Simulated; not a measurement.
# Sc4Si2Sb4, a composed functional: a self-consistent calculation at fixed positions

Program: an electronic-structure code (development build), plane waves with its own PAW datasets. The cell is a known structure type with other elements put in, at an estimated volume. It was generated, and needn't be a real material.

## Input

Lengths are in Å, energies in eV and positions fractional. Keys for the starting density, mixing and convergence are left out.

```yaml
crystal:
  lattice:
    - [0.0, 0.0, 5.828704]
    - [6.548213, -3.436847, 2.914352]
    - [6.548213, 3.436847, -2.914352]
  atoms:
    - { symbol: Sc, position: [0.3356, 0.0173, 0.6885] }
    - { symbol: Sc, position: [0.6644, 0.9827, 0.3115] }
    - { symbol: Sc, position: [0.1644, 0.6885, 0.0173] }
    - { symbol: Sc, position: [0.8356, 0.3115, 0.9827] }
    - { symbol: Si, position: [0.25, 0.5, 0.5] }
    - { symbol: Si, position: [0.75, 0.5, 0.5] }
    - { symbol: Sb, position: [0.3458, 0.7452, 0.4368] }
    - { symbol: Sb, position: [0.6542, 0.2548, 0.5632] }
    - { symbol: Sb, position: [0.1542, 0.4368, 0.7452] }
    - { symbol: Sb, position: [0.8458, 0.5632, 0.2548] }
kpoints:
  mp_grid: { grid: [4, 3, 3], shift: [0.0, 0.0, 0.0] }
magnetization:
  spin_polarized: false
scf:
  occupations: { method: fermi_dirac }
  lower_state_search: "off"
hamiltonian:
  pseudopotentials: { kind: paw }
  xc: { exchange: r2scan, correlation: pbe }
basis:
  ecutwfc: 500
```

## Result

- Free energy: -35822.4974 eV per cell, -3582.2497 eV per atom (its zero depends on the PAW datasets)
- Energy extrapolated to zero smearing: -35822.3357 eV per cell
- Valence electrons: 112
- k-points at the start of the run: 14
- Spin: not polarised

Electrons near each atom are the smooth valence density's integral over a sphere (radii in Å: Sc 1.40, Si 1.40, Sb 1.40). The spheres may overlap, only waves up to 11 Å⁻¹ are summed, and the values aren't ionic charges.

| Atom | Electrons |
|---|---|
| Sc 1 | 9.20 |
| Sc 2 | 9.20 |
| Sc 3 | 9.20 |
| Sc 4 | 9.20 |
| Si 5 | 5.05 |
| Si 6 | 5.05 |
| Sb 7 | 13.72 |
| Sb 8 | 13.72 |
| Sb 9 | 13.72 |
| Sb 10 | 13.72 |

Long-wave Fourier components of the smooth valence density, as its integral over the cell times exp(-iG·r), in electrons:

| h k l | d, Å | Re | Im |
|---|---|---|---|
| 0 1 1 | 6.548 | 17.6 | 0.00 |
| 0 0 1 | 6.086 | -19.1 | 0.00 |
| 0 1 0 | 6.086 | -19.1 | 0.00 |
| 0 1 2 | 3.685 | -14.0 | 0.00 |
| 0 2 1 | 3.685 | -14.0 | 0.00 |
| 1 0 -2 | 3.678 | -7.29 | 0.00 |
| 1 1 1 | 3.678 | -7.29 | 0.00 |
| 1 2 0 | 3.678 | 7.29 | 0.00 |
| 1 -1 -1 | 3.678 | 7.29 | 0.00 |
| 0 1 -1 | 3.437 | -23.9 | 0.00 |
| 0 2 2 | 3.274 | -44.8 | 0.00 |
| 0 0 2 | 3.043 | 0.24 | 0.00 |
| 0 2 0 | 3.043 | 0.24 | 0.00 |
| 2 1 -1 | 2.914 | 56.6 | 0.00 |

This state isn't known to be the ground state.
